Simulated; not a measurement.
# As2CaRe2, a composed functional: a self-consistent calculation at fixed positions

Program: an electronic-structure code (development build), plane waves with its own PAW datasets. The cell is a known structure type with other elements put in, at an estimated volume. It was generated, and needn't be a real material.

## Input

Lengths are in Å, energies in eV and positions fractional. Keys for the starting density, mixing and convergence are left out.

```yaml
crystal:
  lattice:
    - [4.106776, 0.0, 0.0]
    - [-2.053388, 3.556575, 0.0]
    - [0.0, 0.0, 6.916987]
  atoms:
    - { symbol: As, position: [0.3333, 0.6667, 0.2583] }
    - { symbol: As, position: [0.6667, 0.3333, 0.7417] }
    - { symbol: Ca, position: [0.0, 0.0, 0.0] }
    - { symbol: Re, position: [0.3333, 0.6667, 0.6303] }
    - { symbol: Re, position: [0.6667, 0.3333, 0.3697] }
kpoints:
  mp_grid: { grid: [5, 5, 3], shift: [0.0, 0.0, 0.5] }
magnetization:
  spin_polarized: false
scf:
  occupations: { method: fermi_dirac }
  lower_state_search: "off"
hamiltonian:
  pseudopotentials: { kind: paw }
  xc: { exchange: r2scan, correlation: pbesol }
basis:
  ecutwfc: 500
```

## Result

- Free energy: -33352.9536 eV per cell, -6670.5907 eV per atom (its zero depends on the PAW datasets)
- Energy extrapolated to zero smearing: -33352.8804 eV per cell
- Valence electrons: 70
- k-points at the start of the run: 24
- Spin: not polarised

Electrons near each atom are the smooth valence density's integral over a sphere (radii in Å: As 1.40, Ca 1.40, Re 1.40). The spheres may overlap, only waves up to 11 Å⁻¹ are summed, and the values aren't ionic charges.

| Atom | Electrons |
|---|---|
| As 1 | 14.57 |
| As 2 | 14.57 |
| Ca 3 | 8.48 |
| Re 4 | 13.66 |
| Re 5 | 13.66 |

Long-wave Fourier components of the smooth valence density, as its integral over the cell times exp(-iG·r), in electrons:

| h k l | d, Å | Re | Im |
|---|---|---|---|
| 0 0 1 | 6.917 | -10.9 | 0.00 |
| 0 1 0 | 3.557 | -14.4 | 0.00 |
| 1 0 0 | 3.557 | -14.4 | 0.00 |
| 1 -1 0 | 3.557 | -14.5 | 0.00 |
| 0 0 2 | 3.458 | -16.9 | 0.00 |
| 0 1 1 | 3.163 | 19.3 | 0.00 |
| 0 1 -1 | 3.163 | 5.32 | 0.00 |
| 1 0 1 | 3.163 | 5.32 | 0.00 |
| 1 0 -1 | 3.163 | 19.3 | 0.00 |
| 1 -1 1 | 3.163 | 19.3 | 0.00 |
| 1 -1 -1 | 3.163 | 5.33 | 0.00 |
| 0 1 2 | 2.479 | 23.4 | 0.00 |
| 0 1 -2 | 2.479 | 4.26 | 0.00 |
| 1 0 2 | 2.479 | 4.26 | 0.00 |

This state isn't known to be the ground state.
